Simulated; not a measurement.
# PbMnO3, a composed functional: a self-consistent calculation at fixed positions

Program: an electronic-structure code (development build), plane waves with its own PAW datasets. The cell is a known structure type with other elements put in, at an estimated volume. It was generated, and needn't be a real material.

## Input

Lengths are in Å, energies in eV and positions fractional. Keys for the starting density, mixing and convergence are left out.

```yaml
crystal:
  lattice:
    - [3.833896, 0.0, 0.0]
    - [0.0, 3.833896, 0.0]
    - [0.0, 0.0, 4.731121]
  atoms:
    - { symbol: Pb, position: [0.0, 0.0, 0.0] }
    - { symbol: Mn, position: [0.5, 0.5, 0.5674], spin: 4.5 }
    - { symbol: O, position: [0.5, 0.5, 0.2102] }
    - { symbol: O, position: [0.5, 0.0, 0.6915] }
    - { symbol: O, position: [0.0, 0.5, 0.6915] }
kpoints:
  mp_grid: { grid: [3, 3, 2], shift: [0, 0, 0] }
magnetization:
  spin_polarized: true
scf:
  occupations: { method: fermi_dirac }
hamiltonian:
  pseudopotentials: { kind: paw }
  xc:
    exchange: pbe
    correlation: pbe
    exx: { coeff: 0.118, omega: 0.23 }
basis:
  ecutwfc: 420
```

## Result

The hybrid ran on the mesh above. Its free energy and density were then corrected to a 5×5×4 mesh, by adding the change that a PBE run showed between the two meshes.

- Free energy: -17507.4147 eV per cell, -3501.4829 eV per atom (its zero depends on the PAW datasets)
- Valence electrons: 47
- k-points at the start of the run: 6
- Spin: collinear
- Total spin moment of the cell: about 3.0 μB

Electrons near each atom are the smooth valence density's integral over a sphere (radii in Å: Pb 1.40, Mn 1.40, O 0.95). The spheres may overlap, only waves up to 11 Å⁻¹ are summed, and the values aren't ionic charges. The spin moments are the program's own, from other spheres that don't overlap.

| Atom | Electrons | Spin moment, μB |
|---|---|---|
| Pb 1 | 11.87 | 0.01 |
| Mn 2 | 15.31 | 2.32 |
| O 3 | 5.66 | 0.14 |
| O 4 | 5.65 | -0.03 |
| O 5 | 5.65 | -0.03 |

Long-wave Fourier components of the smooth valence density, as the integral over the cell of the density times exp(-iG·r), in electrons:

| h k l | d, Å | Re | Im |
|---|---|---|---|
| 0 0 1 | 4.731 | -3.50 | 9.85 |
| 0 1 0 | 3.834 | -7.34 | 0.00 |
| 1 0 0 | 3.834 | -7.34 | 0.00 |
| 0 1 1 | 2.979 | 15.6 | 0.17 |
| 0 1 -1 | 2.979 | 15.6 | -0.17 |
| 1 0 1 | 2.979 | 15.6 | 0.17 |
| 1 0 -1 | 2.979 | 15.6 | -0.17 |
| 1 1 0 | 2.711 | 12.0 | 0.00 |
| 1 -1 0 | 2.711 | 12.0 | 0.00 |
| 0 0 2 | 2.366 | 2.58 | -13.3 |
| 1 1 1 | 2.352 | 1.23 | -6.92 |
| 1 1 -1 | 2.352 | 1.23 | 6.92 |
| 1 -1 1 | 2.352 | 1.23 | -6.92 |
| 1 -1 -1 | 2.352 | 1.23 | 6.92 |

This state isn't known to be the ground state. The atoms' spin moments are those before the correction to the finer mesh.
